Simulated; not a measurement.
# Si2Nb, PBE: a self-consistent calculation at fixed positions

Program: an electronic-structure code (development build), plane waves with its own PAW datasets. The cell is a known structure type with other elements put in, then strained and with its atoms displaced. It was generated, and needn't be a real material.

## Input

Lengths are in Å, energies in eV and positions fractional. Keys for the starting density, mixing and convergence are left out.

```yaml
crystal:
  lattice:
    - [3.6991, -0.001947, 0.010504]
    - [-1.851236, 3.227778, -0.028413]
    - [0.011045, -0.02812, 3.867277]
  atoms:
    - { symbol: Si, position: [0.323264, 0.635323, 0.491658] }
    - { symbol: Si, position: [0.657753, 0.338598, 0.499275] }
    - { symbol: Nb, position: [0.993587, 0.022431, 0.007261] }
kpoints:
  mp_grid: { grid: [6, 6, 5], shift: [0.0, 0.0, 0.0] }
magnetization:
  spin_polarized: false
scf:
  occupations: { method: cold, width: 0.2818 }
  lower_state_search: "off"
hamiltonian:
  pseudopotentials: { kind: paw }
  xc: pbe
basis:
  ecutwfc: 420
```

## Result

- Free energy: -5822.3513 eV per cell, -1940.7838 eV per atom (its zero depends on the PAW datasets)
- Energy extrapolated to zero smearing: -5822.3478 eV per cell
- Valence electrons: 21
- k-points at the start of the run: 92
- Spin: not polarised

Electrons near each atom are the smooth valence density's integral over a sphere (radii in Å: Si 1.40, Nb 1.40). The spheres may overlap, only waves up to 11 Å⁻¹ are summed, and the values aren't ionic charges.

| Atom | Electrons |
|---|---|
| Si 1 | 4.22 |
| Si 2 | 4.21 |
| Nb 3 | 11.26 |

Long-wave Fourier components of the smooth valence density, as its integral over the cell times exp(-iG·r), in electrons:

| h k l | d, Å | Re | Im |
|---|---|---|---|
| 0 0 1 | 3.867 | 4.74 | -0.52 |
| 0 1 0 | 3.227 | 5.62 | -1.20 |
| 1 -1 0 | 3.211 | 6.13 | 1.37 |
| 1 0 0 | 3.208 | 5.95 | 0.21 |
| 0 1 -1 | 2.495 | 6.00 | -0.47 |
| 1 -1 1 | 2.485 | 5.69 | 0.71 |
| 1 0 -1 | 2.472 | 5.80 | 0.48 |
| 1 0 1 | 2.466 | 5.74 | 0.01 |
| 0 1 1 | 2.460 | 5.79 | -0.91 |
| 1 -1 -1 | 2.456 | 5.41 | 1.17 |
| 0 0 2 | 1.933 | 3.47 | -0.29 |
| 1 -2 0 | 1.860 | 2.82 | 1.03 |
| 1 1 0 | 1.859 | 2.99 | -0.34 |
| 2 -1 0 | 1.849 | 2.81 | 0.68 |

This state isn't known to be the ground state.
